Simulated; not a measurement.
# O2Bi2Br6, a composed functional: a self-consistent calculation at fixed positions

Program: an electronic-structure code (development build), plane waves with its own PAW datasets. The cell is a known structure type with other elements put in, then strained and with its atoms displaced. It was generated, and needn't be a real material.

## Input

Lengths are in Å, energies in eV and positions fractional. Keys for the starting density, mixing and convergence are left out.

```yaml
crystal:
  lattice:
    - [-0.010203, 4.000507, -0.001581]
    - [8.769356, -2.022541, -0.020904]
    - [3.906067, -0.006386, -8.916496]
  atoms:
    - { symbol: O, position: [0.739066, 0.453427, 0.582985] }
    - { symbol: O, position: [0.284053, 0.514546, 0.426272] }
    - { symbol: Bi, position: [0.185275, 0.399921, 0.68463] }
    - { symbol: Bi, position: [0.759441, 0.620087, 0.308247] }
    - { symbol: Br, position: [0.366394, 0.678442, 0.735067] }
    - { symbol: Br, position: [0.671641, 0.329194, 0.260047] }
    - { symbol: Br, position: [0.598601, 0.210746, 0.941708] }
    - { symbol: Br, position: [0.453064, 0.775999, 0.055083] }
    - { symbol: Br, position: [0.059746, 0.087508, 0.645695] }
    - { symbol: Br, position: [0.954932, 0.890705, 0.367788] }
kpoints:
  mp_grid: { grid: [3, 2, 1], shift: [0, 0, 0] }
magnetization:
  spin_polarized: false
scf:
  occupations: { method: fermi_dirac }
hamiltonian:
  pseudopotentials: { kind: paw }
  xc:
    exchange: hjs_pbesol
    correlation: pbesol
    exx: { coeff: 0.178, omega: 0.186 }
basis:
  ecutwfc: 420
```

## Result

The hybrid ran on the mesh above. Its free energy and density were then corrected to a 5×3×2 mesh, by adding the change that a PBEsol run showed between the two meshes.

- Free energy: -42149.5352 eV per cell, -4214.9535 eV per atom (its zero depends on the PAW datasets)
- Valence electrons: 84
- k-points at the start of the run: 4
- Spin: not polarised

Electrons near each atom are the smooth valence density's integral over a sphere (radii in Å: O 0.95, Bi 1.40, Br 1.40). The spheres may overlap, only waves up to 11 Å⁻¹ are summed, and the values aren't ionic charges.

| Atom | Electrons |
|---|---|
| O 1 | 5.58 |
| O 2 | 5.60 |
| Bi 3 | 12.62 |
| Bi 4 | 12.67 |
| Br 5 | 5.94 |
| Br 6 | 5.88 |
| Br 7 | 5.91 |
| Br 8 | 5.96 |
| Br 9 | 5.85 |
| Br 10 | 5.94 |

Long-wave Fourier components of the smooth valence density, as its integral over the cell times exp(-iG·r), in electrons:

| h k l | d, Å | Re | Im |
|---|---|---|---|
| 0 0 1 | 8.907 | -17.8 | 0.53 |
| 0 1 0 | 8.019 | -24.8 | 1.02 |
| 0 1 1 | 7.702 | 29.2 | 0.27 |
| 0 1 -1 | 5.034 | -0.28 | 0.14 |
| 0 1 2 | 4.802 | 1.26 | 0.24 |
| 0 0 2 | 4.453 | -12.9 | -1.04 |
| 0 2 1 | 4.376 | -24.3 | -0.12 |
| 0 2 0 | 4.010 | 3.02 | 1.37 |
| 1 -1 0 | 3.886 | 6.88 | 2.58 |
| 1 0 0 | 3.877 | -1.24 | 2.31 |
| 0 2 2 | 3.851 | 10.9 | -0.54 |
| 1 -1 -1 | 3.696 | 5.38 | 4.10 |
| 1 0 1 | 3.690 | 7.64 | 4.03 |
| 1 -1 1 | 3.442 | -25.6 | -3.66 |

This state isn't known to be the ground state.
